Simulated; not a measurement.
# LiCs2F6Ge, a composed functional: a self-consistent calculation at fixed positions

Program: an electronic-structure code (development build), plane waves with its own PAW datasets. The cell is a known structure type with other elements put in, at an estimated volume. It was generated, and needn't be a real material.

## Input

Lengths are in Å, energies in eV and positions fractional. Keys for the starting density, mixing and convergence are left out.

```yaml
crystal:
  lattice:
    - [3.101607, 5.372137, 0.0]
    - [-3.101607, 5.372137, 0.0]
    - [0.0, 0.0, 5.048735]
  atoms:
    - { symbol: Li, position: [0.0, 0.0, 0.5] }
    - { symbol: Cs, position: [0.3333, 0.3333, 0.2699] }
    - { symbol: Cs, position: [0.6666, 0.6667, 0.7301] }
    - { symbol: F, position: [0.1388, 0.1392, 0.7618] }
    - { symbol: F, position: [0.722, 0.1388, 0.7618] }
    - { symbol: F, position: [0.1392, 0.722, 0.7618] }
    - { symbol: F, position: [0.278, 0.8608, 0.2382] }
    - { symbol: F, position: [0.8608, 0.8612, 0.2382] }
    - { symbol: F, position: [0.8612, 0.278, 0.2382] }
    - { symbol: Ge, position: [0.0, 0.0, 0.0] }
kpoints:
  mp_grid: { grid: [4, 4, 4], shift: [0.0, 0.0, 0.0] }
magnetization:
  spin_polarized: false
scf:
  occupations: { method: fermi_dirac }
  lower_state_search: "off"
hamiltonian:
  pseudopotentials: { kind: paw }
  xc: { exchange: { pbe: 0.26, rpw86: 0.74 }, correlation: pbe }
basis:
  ecutwfc: 420
```

## Result

- Free energy: -20836.0224 eV per cell, -2083.6022 eV per atom (its zero depends on the PAW datasets)
- Energy extrapolated to zero smearing: -20835.9697 eV per cell
- Valence electrons: 77
- k-points at the start of the run: 24
- Spin: not polarised

Electrons near each atom are the smooth valence density's integral over a sphere (radii in Å: Li 1.40, Cs 1.40, F 0.96, Ge 1.40). The spheres may overlap, only waves up to 11 Å⁻¹ are summed, and the values aren't ionic charges.

| Atom | Electrons |
|---|---|
| Li 1 | 3.83 |
| Cs 2 | 6.69 |
| Cs 3 | 6.69 |
| F 4 | 6.72 |
| F 5 | 6.72 |
| F 6 | 6.72 |
| F 7 | 6.72 |
| F 8 | 6.72 |
| F 9 | 6.72 |
| Ge 10 | 14.01 |

Long-wave Fourier components of the smooth valence density, as its integral over the cell times exp(-iG·r), in electrons:

| h k l | d, Å | Re | Im |
|---|---|---|---|
| 0 1 0 | 5.372 | 22.8 | 0.00 |
| 1 0 0 | 5.372 | 22.8 | 0.00 |
| 1 1 0 | 5.372 | 22.8 | 0.00 |
| 0 0 1 | 5.049 | 10.8 | 0.00 |
| 0 1 1 | 3.679 | 9.27 | 0.00 |
| 0 1 -1 | 3.679 | 10.6 | 0.00 |
| 1 0 1 | 3.679 | 9.27 | 0.00 |
| 1 0 -1 | 3.679 | 10.6 | 0.00 |
| 1 1 1 | 3.679 | 10.6 | 0.00 |
| 1 1 -1 | 3.679 | 9.27 | 0.00 |
| 1 2 0 | 3.102 | 9.71 | 0.05 |
| 1 -1 0 | 3.102 | 9.71 | 0.05 |
| 2 1 0 | 3.102 | 9.71 | -0.05 |
| 0 2 0 | 2.686 | -4.89 | 0.00 |

This state isn't known to be the ground state.
